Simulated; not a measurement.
# V2O4, a composed functional: a self-consistent calculation at fixed positions

Program: an electronic-structure code (development build), plane waves with its own PAW datasets. The cell is a known structure type with other elements put in, at an estimated volume. It was generated, and needn't be a real material.

## Input

Lengths are in Å, energies in eV and positions fractional. Keys for the starting density, mixing and convergence are left out.

```yaml
crystal:
  lattice:
    - [4.576516, 0.0, 0.0]
    - [0.0, 4.576516, 0.0]
    - [0.0, 0.0, 2.947575]
  atoms:
    - { symbol: V, position: [0.0, 0.0, 0.0], spin: 2.0 }
    - { symbol: V, position: [0.5, 0.5, 0.5], spin: 2.0 }
    - { symbol: O, position: [0.3057, 0.3057, 0.0] }
    - { symbol: O, position: [0.1943, 0.8057, 0.5] }
    - { symbol: O, position: [0.6943, 0.6943, 0.0] }
    - { symbol: O, position: [0.8057, 0.1943, 0.5] }
kpoints:
  mp_grid: { grid: [4, 4, 6], shift: [0, 0, 0] }
magnetization:
  spin_polarized: true
scf:
  occupations: { method: fermi_dirac }
hamiltonian:
  pseudopotentials: { kind: paw }
  xc:
    exchange: pbe
    correlation: pbe
    exx: { coeff: 0.413, omega: 0.191 }
basis:
  ecutwfc: 420
```

## Result

- Free energy: -8094.3062 eV per cell, -1349.0510 eV per atom (its zero depends on the PAW datasets)
- Energy extrapolated to zero smearing: -8094.3062 eV per cell
- Valence electrons: 50
- k-points at the start of the run: 24
- Spin: collinear
- Total spin moment of the cell: about 2.0 μB

Electrons near each atom are the smooth valence density's integral over a sphere (radii in Å: V 1.40, O 0.95). The spheres may overlap, only waves up to 11 Å⁻¹ are summed, and the values aren't ionic charges. The spin moments are the program's own, from other spheres that don't overlap.

| Atom | Electrons | Spin moment, μB |
|---|---|---|
| V 1 | 12.96 | 0.85 |
| V 2 | 12.96 | 0.85 |
| O 3 | 5.81 | -0.02 |
| O 4 | 5.81 | -0.02 |
| O 5 | 5.81 | -0.02 |
| O 6 | 5.81 | -0.02 |

Long-wave Fourier components of the smooth valence density, as its integral over the cell times exp(-iG·r), in electrons:

| h k l | d, Å | Re | Im |
|---|---|---|---|
| 1 1 0 | 3.236 | 19.0 | 0.00 |
| 1 -1 0 | 3.236 | 19.0 | 0.00 |
| 0 1 1 | 2.478 | 8.38 | 0.00 |
| 0 1 -1 | 2.478 | 8.38 | 0.00 |
| 1 0 1 | 2.478 | 8.38 | 0.00 |
| 1 0 -1 | 2.478 | 8.38 | 0.00 |
| 0 2 0 | 2.288 | 2.02 | 0.00 |
| 2 0 0 | 2.288 | 2.02 | 0.00 |
| 1 1 1 | 2.179 | -12.1 | 0.00 |
| 1 1 -1 | 2.179 | -12.1 | 0.00 |
| 1 -1 1 | 2.179 | 12.1 | 0.00 |
| 1 -1 -1 | 2.179 | 12.1 | 0.00 |
| 1 2 0 | 2.047 | 7.47 | 0.00 |
| 1 -2 0 | 2.047 | -7.47 | 0.00 |

This state isn't known to be the ground state.
